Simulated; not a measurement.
# AuS2Sn3P3, r2SCAN: a self-consistent calculation at fixed positions

Program: an electronic-structure code (development build), plane waves with its own PAW datasets. The cell is a stack of two films. It was generated, and needn't be a real material.

## Input

Lengths are in Å, energies in eV and positions fractional. Keys for the starting density, mixing and convergence are left out.

```yaml
crystal:
  lattice:
    - [3.787093, -0.023889, 0.017937]
    - [-1.914962, 3.391611, 0.006314]
    - [0.075583, 0.071837, 16.077191]
  atoms:
    - { symbol: Au, position: [0.293501, 0.291545, 0.139971] }
    - { symbol: S, position: [0.630512, 0.961398, 0.210985] }
    - { symbol: S, position: [0.984165, 0.637963, 0.070208] }
    - { symbol: Sn, position: [0.742253, 0.227081, 0.460368] }
    - { symbol: Sn, position: [0.053095, 0.815208, 0.692692] }
    - { symbol: Sn, position: [0.319872, 0.373921, 0.914842] }
    - { symbol: P, position: [0.153041, 0.030221, 0.339013] }
    - { symbol: P, position: [0.440514, 0.606824, 0.564098] }
    - { symbol: P, position: [0.740742, 0.187355, 0.786679] }
kpoints:
  mp_grid: { grid: [6, 5, 2], shift: [0.5, 0.0, 0.5] }
magnetization:
  spin_polarized: false
scf:
  occupations: { method: fermi_dirac }
  lower_state_search: "off"
hamiltonian:
  pseudopotentials: { kind: paw }
  xc: r2scan
basis:
  ecutwfc: 500
```

## Result

- Free energy: -35365.6946 eV per cell, -3929.5216 eV per atom (its zero depends on the PAW datasets)
- Energy extrapolated to zero smearing: -35365.6100 eV per cell
- Valence electrons: 88
- k-points at the start of the run: 30
- Spin: not polarised

Electrons near each atom are the smooth valence density's integral over a sphere (radii in Å: Au 1.40, S 1.32, Sn 1.40, P 1.39). The spheres may overlap, only waves up to 11 Å⁻¹ are summed, and the values aren't ionic charges.

| Atom | Electrons |
|---|---|
| Au 1 | 18.00 |
| S 2 | 5.25 |
| S 3 | 5.31 |
| Sn 4 | 12.11 |
| Sn 5 | 12.15 |
| Sn 6 | 11.98 |
| P 7 | 4.03 |
| P 8 | 4.33 |
| P 9 | 4.45 |

Long-wave Fourier components of the smooth valence density, as its integral over the cell times exp(-iG·r), in electrons:

| h k l | d, Å | Re | Im |
|---|---|---|---|
| 0 0 1 | 16.076 | 6.35 | -3.62 |
| 0 0 2 | 8.038 | 0.34 | -12.4 |
| 0 0 3 | 5.359 | -14.7 | -10.4 |
| 0 0 4 | 4.019 | -10.6 | 23.8 |
| 0 1 0 | 3.379 | -2.59 | -17.3 |
| 1 -1 0 | 3.322 | 10.2 | -3.92 |
| 0 1 1 | 3.313 | -23.4 | -7.91 |
| 0 1 -1 | 3.301 | 2.90 | -5.65 |
| 1 0 0 | 3.286 | 0.78 | -12.0 |
| 1 -1 1 | 3.255 | 24.6 | -1.09 |
| 1 -1 -1 | 3.250 | 13.4 | 5.64 |
| 1 0 1 | 3.227 | -5.86 | -11.5 |
| 0 0 5 | 3.215 | -19.4 | 6.82 |
| 1 0 -1 | 3.211 | -3.08 | -26.1 |

This state isn't known to be the ground state.
